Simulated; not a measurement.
# NiAl, a composed functional: a self-consistent calculation at fixed positions

Program: an electronic-structure code (development build), plane waves with its own PAW datasets. The cell is a known structure type with other elements put in, at an estimated volume. It was generated, and needn't be a real material.

## Input

Lengths are in Å, energies in eV and positions fractional. Keys for the starting density, mixing and convergence are left out.

```yaml
crystal:
  lattice:
    - [2.890818, 0.0, 0.0]
    - [0.0, 2.890818, 0.0]
    - [0.0, 0.0, 2.890818]
  atoms:
    - { symbol: Ni, position: [0.5, 0.5, 0.5] }
    - { symbol: Al, position: [0.0, 0.0, 0.0] }
kpoints:
  mp_grid: { grid: [6, 6, 6], shift: [0.0, 0.0, 0.0] }
magnetization:
  spin_polarized: false
scf:
  occupations: { method: cold, width: 0.0639 }
  lower_state_search: "off"
hamiltonian:
  pseudopotentials: { kind: paw }
  xc: { exchange: { rpbe: 0.23, pbe: 0.77 }, correlation: pbe }
basis:
  ecutwfc: 420
```

## Result

- Free energy: -6380.3203 eV per cell, -3190.1601 eV per atom (its zero depends on the PAW datasets)
- Energy extrapolated to zero smearing: -6380.3199 eV per cell
- Valence electrons: 21
- k-points at the start of the run: 20
- Spin: not polarised

Electrons near each atom are the smooth valence density's integral over a sphere (radii in Å: Ni 1.38, Al 1.40). The spheres may overlap, only waves up to 11 Å⁻¹ are summed, and the values aren't ionic charges.

| Atom | Electrons |
|---|---|
| Ni 1 | 17.88 |
| Al 2 | 2.48 |

Long-wave Fourier components of the smooth valence density, as its integral over the cell times exp(-iG·r), in electrons:

| h k l | d, Å | Re | Im |
|---|---|---|---|
| 0 0 1 | 2.891 | -13.0 | 0.00 |
| 0 1 0 | 2.891 | -13.0 | 0.00 |
| 1 0 0 | 2.891 | -13.0 | 0.00 |
| 0 1 1 | 2.044 | 10.5 | 0.00 |
| 0 1 -1 | 2.044 | 10.5 | 0.00 |
| 1 0 1 | 2.044 | 10.5 | 0.00 |
| 1 0 -1 | 2.044 | 10.5 | 0.00 |
| 1 1 0 | 2.044 | 10.5 | 0.00 |
| 1 -1 0 | 2.044 | 10.5 | 0.00 |
| 1 1 1 | 1.669 | -8.98 | 0.00 |
| 1 1 -1 | 1.669 | -8.98 | 0.00 |
| 1 -1 1 | 1.669 | -8.98 | 0.00 |
| 1 -1 -1 | 1.669 | -8.98 | 0.00 |
| 0 0 2 | 1.445 | 7.36 | 0.00 |

This state isn't known to be the ground state.
